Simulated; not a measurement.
# Ge4Ba4Pt4, PBE: a self-consistent calculation at fixed positions

Program: an electronic-structure code (development build), plane waves with its own PAW datasets. The cell is disordered. It was generated, and needn't be a real material.

## Input

Lengths are in Å, energies in eV and positions fractional. Keys for the starting density, mixing and convergence are left out.

```yaml
crystal:
  lattice:
    - [6.882804, 0.418516, -0.551961]
    - [-0.437536, 7.602056, -0.280354]
    - [-0.87717, -0.205228, 6.231743]
  atoms:
    - { symbol: Ge, position: [0.198747, 0.628761, 0.295677] }
    - { symbol: Ge, position: [0.14104, 0.53007, 0.848102] }
    - { symbol: Ge, position: [0.171091, 0.84838, 0.036166] }
    - { symbol: Ge, position: [0.827167, 0.726596, 0.896069] }
    - { symbol: Ba, position: [0.728204, 0.933381, 0.307235] }
    - { symbol: Ba, position: [0.400777, 0.107189, 0.833925] }
    - { symbol: Ba, position: [0.019947, 0.312954, 0.414627] }
    - { symbol: Ba, position: [0.557062, 0.506176, 0.138252] }
    - { symbol: Pt, position: [0.500508, 0.728024, 0.600334] }
    - { symbol: Pt, position: [0.91355, 0.042515, 0.80482] }
    - { symbol: Pt, position: [0.116983, 0.8007, 0.618168] }
    - { symbol: Pt, position: [0.800695, 0.376987, 0.800235] }
kpoints:
  mp_grid: { grid: [3, 3, 3], shift: [0.0, 0.5, 0.0] }
magnetization:
  spin_polarized: false
scf:
  occupations: { method: fermi_dirac }
  lower_state_search: "off"
hamiltonian:
  pseudopotentials: { kind: paw }
  xc: pbe
basis:
  ecutwfc: 420
```

## Result

- Free energy: -91072.9434 eV per cell, -7589.4120 eV per atom (its zero depends on the PAW datasets)
- Energy extrapolated to zero smearing: -91072.8221 eV per cell
- Valence electrons: 168
- k-points at the start of the run: 14
- Spin: not polarised

Electrons near each atom are the smooth valence density's integral over a sphere (radii in Å: Ge 1.40, Ba 1.40, Pt 1.40). The spheres may overlap, only waves up to 11 Å⁻¹ are summed, and the values aren't ionic charges.

| Atom | Electrons |
|---|---|
| Ge 1 | 13.14 |
| Ge 2 | 13.03 |
| Ge 3 | 13.22 |
| Ge 4 | 13.06 |
| Ba 5 | 7.43 |
| Ba 6 | 7.44 |
| Ba 7 | 7.45 |
| Ba 8 | 7.49 |
| Pt 9 | 16.91 |
| Pt 10 | 17.01 |
| Pt 11 | 17.11 |
| Pt 12 | 16.93 |

Long-wave Fourier components of the smooth valence density, as its integral over the cell times exp(-iG·r), in electrons:

| h k l | d, Å | Re | Im |
|---|---|---|---|
| 0 1 0 | 7.605 | -6.60 | 42.8 |
| 1 0 0 | 6.749 | 32.1 | -4.07 |
| 0 0 1 | 6.131 | 11.3 | 43.3 |
| 1 0 -1 | 5.134 | 27.0 | -9.15 |
| 1 -1 0 | 5.066 | -18.2 | 4.42 |
| 1 1 0 | 5.029 | 29.5 | 4.48 |
| 0 1 -1 | 4.923 | -0.95 | -13.0 |
| 0 1 1 | 4.637 | -0.79 | -0.97 |
| 1 1 -1 | 4.348 | -13.2 | 4.61 |
| 1 -1 -1 | 4.168 | -2.85 | -20.9 |
| 1 0 1 | 4.111 | -3.95 | 23.8 |
| 0 2 0 | 3.803 | -9.82 | 4.97 |
| 1 -1 1 | 3.687 | 12.0 | -21.8 |
| 1 1 1 | 3.550 | 7.21 | 12.2 |

This state isn't known to be the ground state.
